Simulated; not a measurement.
# Nb2FeBa3O9, r2SCAN: a self-consistent calculation at fixed positions

Program: an electronic-structure code (development build), plane waves with its own PAW datasets. The cell is a known structure type with other elements put in, at an estimated volume. It was generated, and needn't be a real material.

## Input

Lengths are in Å, energies in eV and positions fractional. Keys for the starting density, mixing and convergence are left out.

```yaml
crystal:
  lattice:
    - [2.866513, 4.964933, 0.0]
    - [-2.866503, 4.964933, 0.0]
    - [0.0, 0.0, 7.046004]
  atoms:
    - { symbol: Nb, position: [0.3333, 0.3334, 0.174] }
    - { symbol: Nb, position: [0.6667, 0.6666, 0.826] }
    - { symbol: Fe, position: [0.0, 0.0, 0.5] }
    - { symbol: Ba, position: [0.0, 0.0, 0.0] }
    - { symbol: Ba, position: [0.3333, 0.3334, 0.6659] }
    - { symbol: Ba, position: [0.6667, 0.6666, 0.3341] }
    - { symbol: O, position: [0.5, 0.5, 0.0] }
    - { symbol: O, position: [0.0, 0.5, 0.0] }
    - { symbol: O, position: [0.5, 0.0, 0.0] }
    - { symbol: O, position: [0.1732, 0.1732, 0.3216] }
    - { symbol: O, position: [0.6536, 0.1732, 0.3216] }
    - { symbol: O, position: [0.1732, 0.6536, 0.3216] }
    - { symbol: O, position: [0.3464, 0.8268, 0.6784] }
    - { symbol: O, position: [0.8268, 0.8268, 0.6784] }
    - { symbol: O, position: [0.8268, 0.3464, 0.6784] }
kpoints:
  mp_grid: { grid: [4, 4, 3], shift: [0.0, 0.0, 0.0] }
magnetization:
  spin_polarized: false
scf:
  occupations: { method: fermi_dirac }
  lower_state_search: "off"
hamiltonian:
  pseudopotentials: { kind: paw }
  xc: r2scan
basis:
  ecutwfc: 500
```

## Result

- Free energy: -36643.7076 eV per cell, -2442.9138 eV per atom (its zero depends on the PAW datasets)
- Energy extrapolated to zero smearing: -36643.7075 eV per cell
- Valence electrons: 126
- k-points at the start of the run: 17
- Spin: not polarised

Electrons near each atom are the smooth valence density's integral over a sphere (radii in Å: Nb 1.40, Fe 1.40, Ba 1.40, O 0.95). The spheres may overlap, only waves up to 11 Å⁻¹ are summed, and the values aren't ionic charges.

| Atom | Electrons |
|---|---|
| Nb 1 | 12.25 |
| Nb 2 | 12.25 |
| Fe 3 | 15.53 |
| Ba 4 | 7.42 |
| Ba 5 | 7.40 |
| Ba 6 | 7.40 |
| O 7 | 5.79 |
| O 8 | 5.79 |
| O 9 | 5.79 |
| O 10 | 5.77 |
| O 11 | 5.77 |
| O 12 | 5.77 |
| O 13 | 5.77 |
| O 14 | 5.77 |
| O 15 | 5.77 |

Long-wave Fourier components of the smooth valence density, as its integral over the cell times exp(-iG·r), in electrons:

| h k l | d, Å | Re | Im |
|---|---|---|---|
| 0 0 1 | 7.046 | -2.37 | 0.00 |
| 1 0 0 | 4.965 | 2.57 | 0.00 |
| 1 1 0 | 4.965 | 2.57 | 0.00 |
| 0 1 0 | 4.965 | 2.55 | 0.00 |
| 1 0 1 | 4.059 | -30.0 | 0.00 |
| 1 0 -1 | 4.059 | -1.55 | 0.00 |
| 1 1 1 | 4.059 | -1.55 | 0.00 |
| 1 1 -1 | 4.059 | -30.0 | 0.00 |
| 0 1 1 | 4.059 | -30.0 | 0.00 |
| 0 1 -1 | 4.059 | -1.56 | 0.00 |
| 0 0 2 | 3.523 | -0.20 | 0.00 |
| 1 0 2 | 2.873 | 6.00 | 0.00 |
| 1 0 -2 | 2.873 | 20.1 | 0.00 |
| 1 1 2 | 2.873 | 20.1 | 0.00 |

This state isn't known to be the ground state.
